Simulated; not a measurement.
# Sr2Sn2H2Ga2, HSE06: a self-consistent calculation at fixed positions

Program: an electronic-structure code (development build), plane waves with its own PAW datasets. The cell is strained, with displaced atoms. It was generated, and needn't be a real material.

## Input

Lengths are in Å, energies in eV and positions fractional. Keys for the starting density, mixing and convergence are left out.

```yaml
crystal:
  lattice:
    - [6.622015, 3.813582, -0.042797]
    - [-2.191282, 3.785772, 0.042692]
    - [-0.049498, 0.028508, 5.123828]
  atoms:
    - { symbol: Sr, position: [0.999587, 0.028479, 0.016893] }
    - { symbol: Sr, position: [0.507892, 0.46804, 0.018127] }
    - { symbol: Sn, position: [0.181842, 0.54472, 0.439308] }
    - { symbol: Sn, position: [0.657443, 0.021589, 0.488957] }
    - { symbol: H, position: [0.343068, 0.008231, 0.932456] }
    - { symbol: H, position: [0.831705, 0.487033, 0.931027] }
    - { symbol: Ga, position: [0.356617, 0.972689, 0.594097] }
    - { symbol: Ga, position: [0.814189, 0.559337, 0.625101] }
kpoints:
  mp_grid: { grid: [2, 3, 2], shift: [0, 0, 0] }
magnetization:
  spin_polarized: false
scf:
  occupations: { method: cold, width: 0.0947 }
hamiltonian:
  pseudopotentials: { kind: paw }
  xc: hse06
basis:
  ecutwfc: 420
```

## Result

The hybrid ran on the mesh above. Its free energy and density were then corrected to a 3×4×4 mesh, by adding the change that a PBE run showed between the two meshes.

- Free energy: -26751.8884 eV per cell, -3343.9860 eV per atom (its zero depends on the PAW datasets)
- Valence electrons: 76
- k-points at the start of the run: 8
- Spin: not polarised

Electrons near each atom are the smooth valence density's integral over a sphere (radii in Å: Sr 1.40, Sn 1.40, H 0.66, Ga 1.40). The spheres may overlap, only waves up to 11 Å⁻¹ are summed, and the values aren't ionic charges.

| Atom | Electrons |
|---|---|
| Sr 1 | 7.99 |
| Sr 2 | 8.04 |
| Sn 3 | 12.40 |
| Sn 4 | 12.57 |
| H 5 | 0.67 |
| H 6 | 0.71 |
| Ga 7 | 12.35 |
| Ga 8 | 12.27 |

Long-wave Fourier components of the smooth valence density, as its integral over the cell times exp(-iG·r), in electrons:

| h k l | d, Å | Re | Im |
|---|---|---|---|
| 1 0 0 | 7.641 | -4.53 | 1.15 |
| 0 0 1 | 5.123 | -23.2 | 8.31 |
| 0 1 0 | 4.374 | 0.92 | 4.64 |
| 1 0 -1 | 4.277 | 9.37 | 2.40 |
| 1 0 1 | 4.233 | -1.01 | -1.46 |
| 2 0 0 | 3.821 | -8.88 | 1.68 |
| 1 -1 0 | 3.799 | -10.3 | -3.88 |
| 1 1 0 | 3.792 | -7.07 | 0.87 |
| 0 1 1 | 3.359 | -5.14 | -5.44 |
| 0 1 -1 | 3.295 | 0.31 | -8.41 |
| 1 -1 -1 | 3.085 | 11.7 | 0.89 |
| 2 0 -1 | 3.079 | 36.7 | 6.76 |
| 1 1 1 | 3.065 | 34.8 | -12.6 |
| 2 0 1 | 3.046 | 10.0 | -2.62 |

This state isn't known to be the ground state.
